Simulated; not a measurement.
# Hg4SmEr3, PBE: a self-consistent calculation at fixed positions

Program: an electronic-structure code (development build), plane waves with its own PAW datasets. The cell is a crystal's, with a point defect. It was generated, and needn't be a real material.

## Input

Lengths are in Å, energies in eV and positions fractional. Keys for the starting density, mixing and convergence are left out.

```yaml
crystal:
  lattice:
    - [7.454584, 0.014972, -0.024826]
    - [0.014972, 7.436027, -0.001109]
    - [-0.012413, -0.000555, 3.731122]
  atoms:
    - { symbol: Hg, position: [0.288383, 0.228683, 0.472121] }
    - { symbol: Hg, position: [0.265759, 0.751752, 0.46544] }
    - { symbol: Hg, position: [0.752718, 0.278888, 0.476374] }
    - { symbol: Hg, position: [0.730117, 0.733584, 0.587365] }
    - { symbol: Sm, position: [0.98448, 0.024332, 0.937111] }
    - { symbol: Er, position: [0.011504, 0.524184, 0.053602] }
    - { symbol: Er, position: [0.447024, 0.019086, 0.037795] }
    - { symbol: Er, position: [0.533106, 0.512563, 0.03812] }
kpoints:
  mp_grid: { grid: [3, 3, 5], shift: [0.5, 0.0, 0.5] }
magnetization:
  spin_polarized: false
scf:
  occupations: { method: fermi_dirac }
  lower_state_search: "off"
hamiltonian:
  pseudopotentials: { kind: paw }
  xc: pbe
basis:
  ecutwfc: 420
```

## Result

- Free energy: -99755.0485 eV per cell, -12469.3811 eV per atom (its zero depends on the PAW datasets)
- Energy extrapolated to zero smearing: -99753.8115 eV per cell
- Valence electrons: 162
- k-points at the start of the run: 23
- Spin: not polarised

Electrons near each atom are the smooth valence density's integral over a sphere (radii in Å: Hg 1.40, Sm 1.40, Er 1.40). The spheres may overlap, only waves up to 11 Å⁻¹ are summed, and the values aren't ionic charges.

| Atom | Electrons |
|---|---|
| Hg 1 | 18.78 |
| Hg 2 | 18.69 |
| Hg 3 | 18.70 |
| Hg 4 | 18.70 |
| Sm 5 | 13.69 |
| Er 6 | 19.98 |
| Er 7 | 20.16 |
| Er 8 | 20.07 |

Long-wave Fourier components of the smooth valence density, as its integral over the cell times exp(-iG·r), in electrons:

| h k l | d, Å | Re | Im |
|---|---|---|---|
| 1 0 0 | 7.454 | -12.9 | -2.04 |
| 0 1 0 | 7.436 | -8.63 | 0.45 |
| 1 1 0 | 5.275 | -5.87 | -13.1 |
| 1 -1 0 | 5.254 | -5.57 | -16.1 |
| 0 0 1 | 3.731 | 1.49 | -9.47 |
| 2 0 0 | 3.727 | -1.63 | 9.72 |
| 0 2 0 | 3.718 | 1.13 | -15.9 |
| 1 0 -1 | 3.345 | 11.5 | -6.31 |
| 2 1 0 | 3.337 | 3.74 | 20.4 |
| 0 1 -1 | 3.335 | 3.10 | -6.08 |
| 0 1 1 | 3.334 | -11.4 | 9.96 |
| 1 2 0 | 3.333 | -5.59 | -1.96 |
| 1 0 1 | 3.328 | -11.4 | 4.75 |
| 2 -1 0 | 3.327 | -15.6 | 21.5 |

This state isn't known to be the ground state.
